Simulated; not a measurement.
# F6CsBr, PBE: a self-consistent calculation at fixed positions

Program: an electronic-structure code (development build), plane waves with its own PAW datasets. The cell matches entry 1541189 of the Crystallography Open Database, at 1.049 times its volume per atom.

## Input

Lengths are in Å, energies in eV and positions fractional. Keys for the starting density, mixing and convergence are left out.

```yaml
crystal:
  lattice:
    - [5.31159723, 0.0, 0.0]
    - [-0.60137808, 5.27744326, 0.0]
    - [-0.60137808, -0.67380156, 5.23425541]
  atoms:
    - { symbol: F, position: [0.0778, 0.8089, 0.7042] }
    - { symbol: F, position: [0.7042, 0.0778, 0.8089] }
    - { symbol: F, position: [0.8089, 0.7042, 0.0778] }
    - { symbol: F, position: [0.9222, 0.1911, 0.2958] }
    - { symbol: F, position: [0.2958, 0.9222, 0.1911] }
    - { symbol: F, position: [0.1911, 0.2958, 0.9222] }
    - { symbol: Cs, position: [0.5, 0.5, 0.5] }
    - { symbol: Br, position: [0.0, 0.0, 0.0] }
kpoints:
  mp_grid: { grid: [4, 4, 4], shift: [0.0, 0.0, 0.0] }
magnetization:
  spin_polarized: false
scf:
  occupations: { method: fermi_dirac }
  lower_state_search: "off"
hamiltonian:
  pseudopotentials: { kind: paw }
  xc: pbe
basis:
  ecutwfc: 420
```

## Result

- Free energy: -13299.7635 eV per cell, -1662.4704 eV per atom (its zero depends on the PAW datasets)
- Energy extrapolated to zero smearing: -13299.7635 eV per cell
- Valence electrons: 58
- k-points at the start of the run: 14
- Spin: not polarised

Electrons near each atom are the smooth valence density's integral over a sphere (radii in Å: F 0.96, Cs 1.40, Br 1.40). The spheres may overlap, only waves up to 11 Å⁻¹ are summed, and the values aren't ionic charges.

| Atom | Electrons |
|---|---|
| F 1 | 6.66 |
| F 2 | 6.66 |
| F 3 | 6.66 |
| F 4 | 6.66 |
| F 5 | 6.66 |
| F 6 | 6.66 |
| Cs 7 | 6.70 |
| Br 8 | 7.15 |

Long-wave Fourier components of the smooth valence density, as its integral over the cell times exp(-iG·r), in electrons:

| h k l | d, Å | Re | Im |
|---|---|---|---|
| 0 1 0 | 5.234 | 11.1 | 0.00 |
| 0 0 1 | 5.234 | 11.1 | 0.00 |
| 1 0 0 | 5.234 | 11.1 | 0.00 |
| 0 1 -1 | 3.963 | 7.82 | 0.00 |
| 1 0 -1 | 3.963 | 7.82 | 0.00 |
| 1 -1 0 | 3.963 | 7.82 | 0.00 |
| 1 1 0 | 3.485 | 6.42 | 0.00 |
| 0 1 1 | 3.485 | 6.42 | 0.00 |
| 1 0 1 | 3.485 | 6.42 | 0.00 |
| 1 1 -1 | 3.159 | 4.52 | 0.00 |
| 1 -1 -1 | 3.159 | 4.52 | 0.00 |
| 1 -1 1 | 3.159 | 4.52 | 0.00 |
| 1 1 1 | 2.697 | -26.2 | 0.00 |
| 0 2 0 | 2.617 | -6.28 | 0.00 |

This state isn't known to be the ground state.
